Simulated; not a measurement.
# TiZn3, r2SCAN0: a self-consistent calculation at fixed positions

Program: an electronic-structure code (development build), plane waves with its own PAW datasets. The cell matches entry 1540232 of the Crystallography Open Database, at 1.045 times its volume per atom.

## Input

Lengths are in Å, energies in eV and positions fractional. Keys for the starting density, mixing and convergence are left out.

```yaml
crystal:
  lattice:
    - [3.06732568, 0.0, 0.0]
    - [0.0, 3.06732568, 0.0]
    - [0.0, 0.0, 3.06732568]
  atoms:
    - { symbol: Ti, position: [0.0, 0.0, 0.0], spin: 1.0 }
    - { symbol: Zn, position: [0.0, 0.5, 0.5] }
    - { symbol: Zn, position: [0.5, 0.0, 0.5] }
    - { symbol: Zn, position: [0.5, 0.5, 0.0] }
kpoints:
  mp_grid: { grid: [6, 6, 6], shift: [0, 0, 0] }
magnetization:
  spin_polarized: true
scf:
  occupations: { method: cold, width: 0.0926 }
hamiltonian:
  pseudopotentials: { kind: paw }
  xc: r2scan0
basis:
  ecutwfc: 500
```

## Result

- Free energy: -12457.1651 eV per cell, -3114.2913 eV per atom (its zero depends on the PAW datasets)
- Energy extrapolated to zero smearing: -12457.1648 eV per cell
- Valence electrons: 48
- k-points at the start of the run: 20
- Spin: collinear
- Total spin moment of the cell: about 0.0 μB

Electrons near each atom are the smooth valence density's integral over a sphere (radii in Å: Ti 1.40, Zn 1.40). The spheres may overlap, only waves up to 11 Å⁻¹ are summed, and the values aren't ionic charges. The spin moments are the program's own, from other spheres that don't overlap.

| Atom | Electrons | Spin moment, μB |
|---|---|---|
| Ti 1 | 14.15 | 0.01 |
| Zn 2 | 14.41 | 0.00 |
| Zn 3 | 14.41 | 0.00 |
| Zn 4 | 14.41 | 0.00 |

Long-wave Fourier components of the smooth valence density, as its integral over the cell times exp(-iG·r), in electrons:

| h k l | d, Å | Re | Im |
|---|---|---|---|
| 0 0 1 | 3.067 | -0.86 | 0.00 |
| 0 1 0 | 3.067 | -0.86 | 0.00 |
| 1 0 0 | 3.067 | -0.86 | 0.00 |
| 0 1 1 | 2.169 | -1.45 | 0.00 |
| 0 1 -1 | 2.169 | -1.45 | 0.00 |
| 1 0 1 | 2.169 | -1.45 | 0.00 |
| 1 0 -1 | 2.169 | -1.45 | 0.00 |
| 1 1 0 | 2.169 | -1.45 | 0.00 |
| 1 -1 0 | 2.169 | -1.45 | 0.00 |
| 1 1 1 | 1.771 | 21.0 | 0.00 |
| 1 1 -1 | 1.771 | 21.0 | 0.00 |
| 1 -1 1 | 1.771 | 21.0 | 0.00 |
| 1 -1 -1 | 1.771 | 21.0 | 0.00 |
| 0 0 2 | 1.534 | 17.8 | 0.00 |

This state isn't known to be the ground state.
